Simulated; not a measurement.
# ZrO3, HSE06: a self-consistent calculation at fixed positions

Program: an electronic-structure code (development build), plane waves with its own PAW datasets. The cell is a crystal's, with a point defect. It was generated, and needn't be a real material.

## Input

Lengths are in Å, energies in eV and positions fractional. Keys for the starting density, mixing and convergence are left out.

```yaml
crystal:
  lattice:
    - [4.15574, -0.03221, 0.007461]
    - [-0.03221, 4.006774, -0.02887]
    - [0.007461, -0.02887, 4.168807]
  atoms:
    - { symbol: Zr, position: [0.085885, 0.99857, 0.010179] }
    - { symbol: O, position: [0.522771, 0.971869, 0.98496] }
    - { symbol: O, position: [0.985925, 0.523265, 0.002004] }
    - { symbol: O, position: [0.991225, 0.027822, 0.519511] }
kpoints:
  mp_grid: { grid: [3, 3, 3], shift: [0, 0, 0] }
magnetization:
  spin_polarized: false
scf:
  occupations: { method: fermi_dirac }
hamiltonian:
  pseudopotentials: { kind: paw }
  xc: hse06
basis:
  ecutwfc: 420
```

## Result

The hybrid ran on the mesh above. Its free energy and density were then corrected to a 4×5×4 mesh, by adding the change that a PBE run showed between the two meshes.

- Free energy: -5885.2669 eV per cell, -1471.3167 eV per atom (its zero depends on the PAW datasets)
- Valence electrons: 30
- k-points at the start of the run: 14
- Spin: not polarised

Electrons near each atom are the smooth valence density's integral over a sphere (radii in Å: Zr 1.40, O 0.95). The spheres may overlap, only waves up to 11 Å⁻¹ are summed, and the values aren't ionic charges.

| Atom | Electrons |
|---|---|
| Zr 1 | 10.73 |
| O 2 | 5.65 |
| O 3 | 5.58 |
| O 4 | 5.50 |

Long-wave Fourier components of the smooth valence density, as its integral over the cell times exp(-iG·r), in electrons:

| h k l | d, Å | Re | Im |
|---|---|---|---|
| 0 0 1 | 4.168 | 13.0 | 0.59 |
| 1 0 0 | 4.155 | 11.8 | -2.45 |
| 0 1 0 | 4.006 | 12.6 | 0.86 |
| 1 0 1 | 2.948 | 0.37 | -2.46 |
| 1 0 -1 | 2.938 | 0.90 | -1.95 |
| 0 1 -1 | 2.909 | 1.41 | 1.60 |
| 1 -1 0 | 2.907 | 0.60 | -1.63 |
| 0 1 1 | 2.868 | 1.35 | 2.81 |
| 1 1 0 | 2.862 | 0.46 | -3.25 |
| 1 -1 1 | 2.399 | -7.31 | -2.90 |
| 1 -1 -1 | 2.370 | -6.46 | -2.71 |
| 1 1 -1 | 2.368 | -7.13 | -1.57 |
| 1 1 1 | 2.351 | -7.13 | -1.72 |
| 0 0 2 | 2.084 | 12.8 | -0.71 |

This state isn't known to be the ground state.
